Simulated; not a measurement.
# RbHgCe3, a composed functional: a self-consistent calculation at fixed positions

Program: an electronic-structure code (development build), plane waves with its own PAW datasets. The cell is a known structure type with other elements put in, at an estimated volume. It was generated, and needn't be a real material.

## Input

Lengths are in Å, energies in eV and positions fractional. Keys for the starting density, mixing and convergence are left out.

```yaml
crystal:
  lattice:
    - [5.309483, 0.0, 0.0]
    - [0.0, 5.309483, 0.0]
    - [0.0, 0.0, 5.309483]
  atoms:
    - { symbol: Rb, position: [0.0, 0.0, 0.0] }
    - { symbol: Hg, position: [0.5, 0.5, 0.5] }
    - { symbol: Ce, position: [0.0, 0.5, 0.5] }
    - { symbol: Ce, position: [0.5, 0.0, 0.5] }
    - { symbol: Ce, position: [0.5, 0.5, 0.0] }
kpoints:
  mp_grid: { grid: [4, 4, 4], shift: [0.5, 0.5, 0.5] }
magnetization:
  spin_polarized: false
scf:
  occupations: { method: cold, width: 0.0973 }
  lower_state_search: "off"
hamiltonian:
  pseudopotentials: { kind: paw }
  xc:
    exchange: { pbe: { weight: 1.0, kappa: 1.3, mu: 0.2707 } }
    correlation: pbesol
basis:
  ecutwfc: 420
```

## Result

- Free energy: -37178.6810 eV per cell, -7435.7362 eV per atom (its zero depends on the PAW datasets)
- Energy extrapolated to zero smearing: -37178.6818 eV per cell
- Valence electrons: 65
- k-points at the start of the run: 4
- Spin: not polarised

Electrons near each atom are the smooth valence density's integral over a sphere (radii in Å: Rb 1.40, Hg 1.40, Ce 1.40). The spheres may overlap, only waves up to 11 Å⁻¹ are summed, and the values aren't ionic charges.

| Atom | Electrons |
|---|---|
| Rb 1 | 7.55 |
| Hg 2 | 19.44 |
| Ce 3 | 9.57 |
| Ce 4 | 9.57 |
| Ce 5 | 9.57 |

Long-wave Fourier components of the smooth valence density, as its integral over the cell times exp(-iG·r), in electrons:

| h k l | d, Å | Re | Im |
|---|---|---|---|
| 0 0 1 | 5.309 | -18.9 | 0.00 |
| 0 1 0 | 5.309 | -18.9 | 0.00 |
| 1 0 0 | 5.309 | -18.9 | 0.00 |
| 0 1 1 | 3.754 | 13.6 | 0.00 |
| 0 1 -1 | 3.754 | 13.6 | 0.00 |
| 1 0 1 | 3.754 | 13.6 | 0.00 |
| 1 0 -1 | 3.754 | 13.6 | 0.00 |
| 1 1 0 | 3.754 | 13.6 | 0.00 |
| 1 -1 0 | 3.754 | 13.6 | 0.00 |
| 1 1 1 | 3.065 | 5.69 | 0.00 |
| 1 1 -1 | 3.065 | 5.69 | 0.00 |
| 1 -1 1 | 3.065 | 5.69 | 0.00 |
| 1 -1 -1 | 3.065 | 5.69 | 0.00 |
| 0 0 2 | 2.655 | 25.6 | 0.00 |

This state isn't known to be the ground state.
